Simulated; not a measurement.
# Dy2O2Cl2, a composed functional: a self-consistent calculation at fixed positions

Program: an electronic-structure code (development build), plane waves with its own PAW datasets. The cell is a known structure type with other elements put in, at an estimated volume. It was generated, and needn't be a real material.

## Input

Lengths are in Å, energies in eV and positions fractional. Keys for the starting density, mixing and convergence are left out.

```yaml
crystal:
  lattice:
    - [3.975918, 0.0, 0.0]
    - [0.0, 3.975918, 0.0]
    - [0.0, 0.0, 6.742618]
  atoms:
    - { symbol: Dy, position: [0.0, 0.5, 0.17] }
    - { symbol: Dy, position: [0.5, 0.0, 0.83] }
    - { symbol: O, position: [0.0, 0.0, 0.0] }
    - { symbol: O, position: [0.5, 0.5, 0.0] }
    - { symbol: Cl, position: [0.0, 0.5, 0.63] }
    - { symbol: Cl, position: [0.5, 0.0, 0.37] }
kpoints:
  mp_grid: { grid: [5, 5, 3], shift: [0.0, 0.0, 0.0] }
magnetization:
  spin_polarized: false
scf:
  occupations: { method: fermi_dirac, width: 0.0209 }
  lower_state_search: standard
hamiltonian:
  pseudopotentials: { kind: paw }
  xc: { exchange: r2scan, correlation: pbe }
basis:
  ecutwfc: 500
```

## Result

- Free energy: -24542.3086 eV per cell, -4090.3848 eV per atom (its zero depends on the PAW datasets)
- Energy extrapolated to zero smearing: -24542.2743 eV per cell
- Valence electrons: 66
- k-points at the start of the run: 38 (the crystal's symmetry wasn't imposed)
- Spin: not polarised

Electrons near each atom are the smooth valence density's integral over a sphere (radii in Å: Dy 1.40, O 0.95, Cl 1.28). The spheres may overlap, only waves up to 11 Å⁻¹ are summed, and the values aren't ionic charges.

| Atom | Electrons |
|---|---|
| Dy 1 | 17.73 |
| Dy 2 | 17.73 |
| O 3 | 5.75 |
| O 4 | 5.75 |
| Cl 5 | 6.28 |
| Cl 6 | 6.28 |

Long-wave Fourier components of the smooth valence density, as its integral over the cell times exp(-iG·r), in electrons:

| h k l | d, Å | Re | Im |
|---|---|---|---|
| 0 0 1 | 6.743 | 20.2 | 0.00 |
| 0 1 0 | 3.976 | 0.00 | -0.02 |
| 1 0 0 | 3.976 | 0.00 | 0.02 |
| 0 1 1 | 3.425 | 0.00 | 17.8 |
| 0 1 -1 | 3.425 | 0.00 | -17.8 |
| 1 0 1 | 3.425 | 0.00 | -17.8 |
| 1 0 -1 | 3.425 | 0.00 | 17.8 |
| 0 0 2 | 3.371 | -5.10 | 0.00 |
| 1 1 0 | 2.811 | -21.5 | 0.00 |
| 1 -1 0 | 2.811 | -21.5 | 0.00 |
| 1 1 1 | 2.595 | 1.21 | 0.00 |
| 1 1 -1 | 2.595 | 1.28 | 0.00 |
| 1 -1 1 | 2.595 | 1.25 | 0.00 |
| 1 -1 -1 | 2.595 | 1.25 | 0.00 |

This state isn't known to be the ground state.
